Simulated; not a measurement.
# K3F, PBE: a self-consistent calculation at fixed positions

Program: an electronic-structure code (development build), plane waves with its own PAW datasets. The system is an isolated atom, molecule or cluster in a periodic box.

## Input

Lengths are in Å, energies in eV and positions fractional. Keys for the starting density, mixing and convergence are left out.

```yaml
crystal:
  lattice:
    - [12.557211, 0.0, 0.0]
    - [0.0, 12.731984, 0.0]
    - [0.0, 0.0, 16.058005]
  atoms:
    - { symbol: K, position: [0.584074393, 0.410216151, 0.512203105] }
    - { symbol: K, position: [0.547163548, 0.589783849, 0.32524996] }
    - { symbol: F, position: [0.423823861, 0.456538224, 0.386266166] }
    - { symbol: K, position: [0.415925607, 0.518243451, 0.67475004] }
kpoints:
  mp_grid: { grid: [1, 1, 1], shift: [0.0, 0.0, 0.0] }
magnetization:
  spin_polarized: false
scf:
  occupations: { method: methfessel_paxton, width: 0.0245 }
  lower_state_search: "off"
hamiltonian:
  pseudopotentials: { kind: paw }
  xc: pbe
basis:
  ecutwfc: 420
```

## Result

- Free energy: -5421.4936 eV per cell, -1355.3734 eV per atom (its zero depends on the PAW datasets)
- Energy extrapolated to zero smearing: -5421.4936 eV per cell
- Valence electrons: 34
- k-points at the start of the run: 1
- Spin: not polarised

Electrons near each atom are the smooth valence density's integral over a sphere (radii in Å: K 1.40, F 0.96). The spheres may overlap, only waves up to 11 Å⁻¹ are summed, and the values aren't ionic charges.

| Atom | Electrons |
|---|---|
| K 1 | 7.80 |
| K 2 | 7.81 |
| F 3 | 6.62 |
| K 4 | 7.80 |

Long-wave Fourier components of the smooth valence density, as its integral over the cell times exp(-iG·r), in electrons:

| h k l | d, Å | Re | Im |
|---|---|---|---|
| 0 0 1 | 16.058 | -22.1 | -3.87 |
| 0 1 0 | 12.732 | -29.8 | -1.11 |
| 1 0 0 | 12.557 | -29.1 | -0.89 |
| 0 1 1 | 9.977 | 21.2 | 6.20 |
| 0 1 -1 | 9.977 | 17.2 | 0.53 |
| 1 0 1 | 9.892 | 21.9 | 3.29 |
| 1 0 -1 | 9.892 | 15.7 | -4.93 |
| 1 1 0 | 8.940 | 25.9 | 2.39 |
| 1 -1 0 | 8.940 | 25.2 | 1.15 |
| 0 0 2 | 8.029 | -0.28 | 5.80 |
| 1 1 1 | 7.811 | -22.1 | -3.48 |
| 1 1 -1 | 7.811 | -12.7 | -1.78 |
| 1 -1 1 | 7.811 | -16.2 | -2.57 |
| 1 -1 -1 | 7.811 | -14.7 | 8.10 |

This state isn't known to be the ground state.
